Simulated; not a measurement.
# Pd3Be, HSE06 with spin-orbit coupling: a self-consistent calculation at fixed positions

Program: an electronic-structure code (development build), plane waves with its own PAW datasets. The cell is a known structure type with other elements put in, at an estimated volume. It was generated, and needn't be a real material.

## Input

Lengths are in Å, energies in eV and positions fractional. Keys for the starting density, mixing and convergence are left out.

```yaml
crystal:
  lattice:
    - [3.645679, 0.0, 0.0]
    - [0.0, 3.645679, 0.0]
    - [0.0, 0.0, 3.645679]
  atoms:
    - { symbol: Pd, position: [0.0, 0.5, 0.5] }
    - { symbol: Pd, position: [0.5, 0.0, 0.5] }
    - { symbol: Pd, position: [0.5, 0.5, 0.0] }
    - { symbol: Be, position: [0.0, 0.0, 0.0] }
kpoints:
  mp_grid: { grid: [3, 3, 3], shift: [0, 0, 0] }
magnetization:
  noncollinear: true
  spin_orbit: true
scf:
  occupations: { method: cold, width: 0.0721 }
hamiltonian:
  pseudopotentials: { kind: paw_fr }
  xc: hse06
basis:
  ecutwfc: 420
```

## Result

The hybrid ran on the mesh above. Its free energy and density were then corrected to a 5×5×5 mesh, by adding the change that a PBE run showed between the two meshes.

- Free energy: -21016.2867 eV per cell, -5254.0717 eV per atom (its zero depends on the PAW datasets)
- Valence electrons: 56
- k-points at the start of the run: 4
- Spin: spinor wavefunctions, with every site's spin moment under 0.01 μB

Electrons near each atom are the smooth valence density's integral over a sphere (radii in Å: Pd 1.40, Be 1.31). The spheres may overlap, only waves up to 11 Å⁻¹ are summed, and the values aren't ionic charges.

| Atom | Electrons |
|---|---|
| Pd 1 | 17.77 |
| Pd 2 | 17.77 |
| Pd 3 | 17.77 |
| Be 4 | 1.90 |

Long-wave Fourier components of the smooth valence density, as its integral over the cell times exp(-iG·r), in electrons:

| h k l | d, Å | Re | Im |
|---|---|---|---|
| 0 0 1 | 3.646 | -12.5 | 0.00 |
| 0 1 0 | 3.646 | -12.5 | 0.00 |
| 1 0 0 | 3.646 | -12.5 | 0.00 |
| 0 1 1 | 2.578 | -9.90 | 0.00 |
| 0 1 -1 | 2.578 | -9.90 | 0.00 |
| 1 0 1 | 2.578 | -9.90 | 0.00 |
| 1 0 -1 | 2.578 | -9.90 | 0.00 |
| 1 1 0 | 2.578 | -9.90 | 0.00 |
| 1 -1 0 | 2.578 | -9.90 | 0.00 |
| 1 1 1 | 2.105 | 24.0 | 0.00 |
| 1 1 -1 | 2.105 | 24.0 | 0.00 |
| 1 -1 1 | 2.105 | 24.0 | 0.00 |
| 1 -1 -1 | 2.105 | 24.0 | 0.00 |
| 0 0 2 | 1.823 | 19.0 | 0.00 |

This state isn't known to be the ground state.
